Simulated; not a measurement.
# Y4Mo2Ga4C2, r2SCAN with spin-orbit coupling: a self-consistent calculation at fixed positions

Program: an electronic-structure code (development build), plane waves with its own PAW datasets. The cell is a known structure type with other elements put in, at an estimated volume. It was generated, and needn't be a real material.

## Input

Lengths are in Å, energies in eV and positions fractional. Keys for the starting density, mixing and convergence are left out.

```yaml
crystal:
  lattice:
    - [6.94773, 0.0, 0.0]
    - [0.0, 6.94773, 0.0]
    - [0.0, 0.0, 4.193321]
  atoms:
    - { symbol: "Y", position: [0.17653, 0.67653, 0.5] }
    - { symbol: "Y", position: [0.32347, 0.17653, 0.5] }
    - { symbol: "Y", position: [0.82347, 0.32347, 0.5] }
    - { symbol: "Y", position: [0.67653, 0.82347, 0.5] }
    - { symbol: Mo, position: [0.0, 0.0, 0.0] }
    - { symbol: Mo, position: [0.5, 0.5, 0.0] }
    - { symbol: Ga, position: [0.62546, 0.12546, 0.0] }
    - { symbol: Ga, position: [0.87454, 0.62546, 0.0] }
    - { symbol: Ga, position: [0.37454, 0.87454, 0.0] }
    - { symbol: Ga, position: [0.12546, 0.37454, 0.0] }
    - { symbol: C, position: [0.0, 0.0, 0.5] }
    - { symbol: C, position: [0.5, 0.5, 0.5] }
kpoints:
  mp_grid: { grid: [3, 3, 4], shift: [0.0, 0.0, 0.0] }
magnetization:
  noncollinear: true
  spin_orbit: true
scf:
  occupations: { method: fermi_dirac, width: 0.0813 }
hamiltonian:
  pseudopotentials: { kind: paw_fr }
  xc: r2scan
basis:
  ecutwfc: 500
```

## Result

- Free energy: -41004.5653 eV per cell, -3417.0471 eV per atom (its zero depends on the PAW datasets)
- Energy extrapolated to zero smearing: -41004.4705 eV per cell
- Valence electrons: 132
- k-points at the start of the run: 9
- Spin: spinor wavefunctions, with every site's spin moment under 0.01 μB

Electrons near each atom are the smooth valence density's integral over a sphere (radii in Å: Y 1.40, Mo 1.40, Ga 1.40, C 1.06). The spheres may overlap, only waves up to 11 Å⁻¹ are summed, and the values aren't ionic charges.

| Atom | Electrons |
|---|---|
| Y 1 | 9.02 |
| Y 2 | 9.02 |
| Y 3 | 9.02 |
| Y 4 | 9.02 |
| Mo 5 | 12.79 |
| Mo 6 | 12.79 |
| Ga 7 | 12.36 |
| Ga 8 | 12.36 |
| Ga 9 | 12.36 |
| Ga 10 | 12.36 |
| C 11 | 3.83 |
| C 12 | 3.83 |

Long-wave Fourier components of the smooth valence density, as its integral over the cell times exp(-iG·r), in electrons:

| h k l | d, Å | Re | Im |
|---|---|---|---|
| 1 1 0 | 4.913 | 0.14 | 0.00 |
| 1 -1 0 | 4.913 | 0.14 | 0.00 |
| 0 0 1 | 4.193 | 27.7 | 0.00 |
| 0 2 0 | 3.474 | 8.03 | 0.00 |
| 2 0 0 | 3.474 | 8.03 | 0.00 |
| 1 1 1 | 3.189 | -3.01 | 0.00 |
| 1 1 -1 | 3.189 | -3.01 | 0.00 |
| 1 -1 1 | 3.189 | -3.01 | 0.00 |
| 1 -1 -1 | 3.189 | -3.01 | 0.00 |
| 1 2 0 | 3.107 | 10.8 | 0.00 |
| 1 -2 0 | 3.107 | -10.8 | 0.00 |
| 2 1 0 | 3.107 | -10.8 | 0.00 |
| 2 -1 0 | 3.107 | 10.8 | 0.00 |
| 0 2 1 | 2.675 | 20.0 | 0.00 |

This state isn't known to be the ground state.
